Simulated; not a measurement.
# MnGa7P8, r2SCAN +U: a self-consistent calculation at fixed positions

Program: an electronic-structure code (development build), plane waves with its own PAW datasets. The cell is a crystal's, with a point defect. It was generated, and needn't be a real material.

## Input

Lengths are in Å, energies in eV and positions fractional. Keys for the starting density, mixing and convergence are left out.

```yaml
crystal:
  lattice:
    - [0.0, 5.46661196, 5.46661196]
    - [5.46661196, 0.0, 5.46661196]
    - [5.46661196, 5.46661196, 0.0]
  atoms:
    - { symbol: Mn, position: [0.0, 0.0, 0.0], spin: 3.0 }
    - { symbol: Ga, position: [0.0, 0.0, 0.5] }
    - { symbol: Ga, position: [0.0, 0.5, 0.0] }
    - { symbol: Ga, position: [0.0, 0.5, 0.5] }
    - { symbol: Ga, position: [0.5, 0.0, 0.0] }
    - { symbol: Ga, position: [0.5, 0.0, 0.5] }
    - { symbol: Ga, position: [0.5, 0.5, 0.0] }
    - { symbol: Ga, position: [0.5, 0.5, 0.5] }
    - { symbol: P, position: [0.127881108, 0.127881108, 0.127881108] }
    - { symbol: P, position: [0.127881108, 0.127881108, 0.616356675] }
    - { symbol: P, position: [0.127881108, 0.616356675, 0.127881108] }
    - { symbol: P, position: [0.125, 0.625, 0.625] }
    - { symbol: P, position: [0.616356675, 0.127881108, 0.127881108] }
    - { symbol: P, position: [0.625, 0.125, 0.625] }
    - { symbol: P, position: [0.625, 0.625, 0.125] }
    - { symbol: P, position: [0.625, 0.625, 0.625] }
kpoints:
  mp_grid: { grid: [3, 3, 3], shift: [0.0, 0.0, 0.0] }
magnetization:
  spin_polarized: true
scf:
  occupations: { method: gaussian, width: 0.057 }
hamiltonian:
  pseudopotentials: { kind: paw }
  xc: r2scan
  hubbard:
    projectors: all-electron-ortho-atomic
    sites: [{ species: Mn, l: d, u_eff: 2.83 }]
basis:
  ecutwfc: 500
total_charge: 1
```

## Result

- Free energy: -36522.4176 eV per cell, -2282.6511 eV per atom (its zero depends on the PAW datasets)
- Energy extrapolated to zero smearing: -36522.4127 eV per cell
- Valence electrons: 145
- k-points at the start of the run: 4
- Spin: collinear
- Total spin moment of the cell: about 3.8 μB

Electrons near each atom are the smooth valence density's integral over a sphere (radii in Å: Mn 1.40, Ga 1.40, P 1.39). The spheres may overlap, only waves up to 11 Å⁻¹ are summed, and the values aren't ionic charges. The spin moments are the program's own, from other spheres that don't overlap.

| Atom | Electrons | Spin moment, μB |
|---|---|---|
| Mn 1 | 14.18 | 4.07 |
| Ga 2 | 12.30 | 0.01 |
| Ga 3 | 12.30 | 0.01 |
| Ga 4 | 12.30 | 0.01 |
| Ga 5 | 12.30 | 0.01 |
| Ga 6 | 12.30 | 0.01 |
| Ga 7 | 12.30 | 0.01 |
| Ga 8 | 12.27 | 0.01 |
| P 9 | 4.62 | -0.14 |
| P 10 | 4.62 | -0.14 |
| P 11 | 4.62 | -0.14 |
| P 12 | 4.61 | 0.02 |
| P 13 | 4.62 | -0.14 |
| P 14 | 4.61 | 0.02 |
| P 15 | 4.61 | 0.02 |
| P 16 | 4.61 | 0.02 |

Eigenvalues of the Hubbard occupation matrices (spin up; spin down):

- Mn 1 3d: 0.95 0.95 0.95 0.99 0.99; 0.03 0.03 0.12 0.12 0.12

Long-wave Fourier components of the smooth valence density, as its integral over the cell times exp(-iG·r), in electrons:

| h k l | d, Å | Re | Im |
|---|---|---|---|
| 0 0 1 | 6.312 | 1.48 | -0.32 |
| 0 1 0 | 6.312 | 1.48 | -0.32 |
| 1 0 0 | 6.312 | 1.48 | -0.32 |
| 1 1 1 | 6.312 | 1.48 | 0.32 |
| 0 1 1 | 5.467 | 1.18 | 0.00 |
| 1 0 1 | 5.467 | 1.18 | 0.00 |
| 1 1 0 | 5.467 | 1.18 | 0.00 |
| 1 2 1 | 3.865 | 1.52 | 0.00 |
| 2 1 1 | 3.865 | 1.52 | 0.00 |
| 0 1 -1 | 3.865 | 1.52 | 0.00 |
| 1 0 -1 | 3.865 | 1.52 | 0.00 |
| 1 1 2 | 3.865 | 1.52 | 0.00 |
| 1 -1 0 | 3.865 | 1.52 | 0.00 |
| 0 1 2 | 3.296 | 1.29 | 0.08 |

This state isn't known to be the ground state.
